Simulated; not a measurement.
# Sn4Te4, PBE: a self-consistent calculation at fixed positions

Program: an electronic-structure code (development build), plane waves with its own PAW datasets. The cell is a known structure type with other elements put in, then strained and with its atoms displaced. It was generated, and needn't be a real material.

## Input

Lengths are in Å, energies in eV and positions fractional. Keys for the starting density, mixing and convergence are left out.

```yaml
crystal:
  lattice:
    - [7.584736, 0.207809, 0.008066]
    - [0.110684, 4.135549, 0.228956]
    - [0.006237, 0.332388, 6.228419]
  atoms:
    - { symbol: Sn, position: [0.086949, 0.351473, 0.851225] }
    - { symbol: Sn, position: [0.421323, 0.715223, 0.333207] }
    - { symbol: Sn, position: [0.521283, 0.24873, 0.693458] }
    - { symbol: Sn, position: [0.959778, 0.696916, 0.174859] }
    - { symbol: Te, position: [0.161449, 0.29576, 0.412714] }
    - { symbol: Te, position: [0.291195, 0.811787, 0.882421] }
    - { symbol: Te, position: [0.743617, 0.34109, 0.062647] }
    - { symbol: Te, position: [0.798299, 0.702006, 0.624387] }
kpoints:
  mp_grid: { grid: [3, 5, 3], shift: [0.0, 0.5, 0.0] }
magnetization:
  spin_polarized: false
scf:
  occupations: { method: fermi_dirac }
  lower_state_search: "off"
hamiltonian:
  pseudopotentials: { kind: paw }
  xc: pbe
basis:
  ecutwfc: 420
```

## Result

- Free energy: -52010.5850 eV per cell, -6501.3231 eV per atom (its zero depends on the PAW datasets)
- Energy extrapolated to zero smearing: -52010.5292 eV per cell
- Valence electrons: 120
- k-points at the start of the run: 23
- Spin: not polarised

Electrons near each atom are the smooth valence density's integral over a sphere (radii in Å: Sn 1.40, Te 1.40). The spheres may overlap, only waves up to 11 Å⁻¹ are summed, and the values aren't ionic charges.

| Atom | Electrons |
|---|---|
| Sn 1 | 12.63 |
| Sn 2 | 12.27 |
| Sn 3 | 12.34 |
| Sn 4 | 12.67 |
| Te 5 | 14.36 |
| Te 6 | 14.42 |
| Te 7 | 14.36 |
| Te 8 | 14.20 |

Long-wave Fourier components of the smooth valence density, as its integral over the cell times exp(-iG·r), in electrons:

| h k l | d, Å | Re | Im |
|---|---|---|---|
| 1 0 0 | 7.577 | 7.09 | -5.63 |
| 0 0 1 | 6.200 | 3.76 | 6.33 |
| 1 0 -1 | 4.804 | 7.65 | 9.71 |
| 1 0 1 | 4.793 | 7.87 | -3.37 |
| 0 1 0 | 4.113 | -20.2 | 2.16 |
| 2 0 0 | 3.788 | -7.38 | 2.59 |
| 1 1 0 | 3.700 | -9.98 | -8.51 |
| 0 1 1 | 3.612 | 6.46 | 3.19 |
| 1 -1 0 | 3.535 | -8.82 | -5.87 |
| 1 1 1 | 3.321 | 15.4 | -11.5 |
| 0 1 -1 | 3.268 | -8.26 | -5.20 |
| 2 0 -1 | 3.236 | -11.4 | 6.38 |
| 2 0 1 | 3.229 | 0.47 | -4.33 |
| 1 -1 -1 | 3.204 | -32.5 | -8.19 |

This state isn't known to be the ground state.
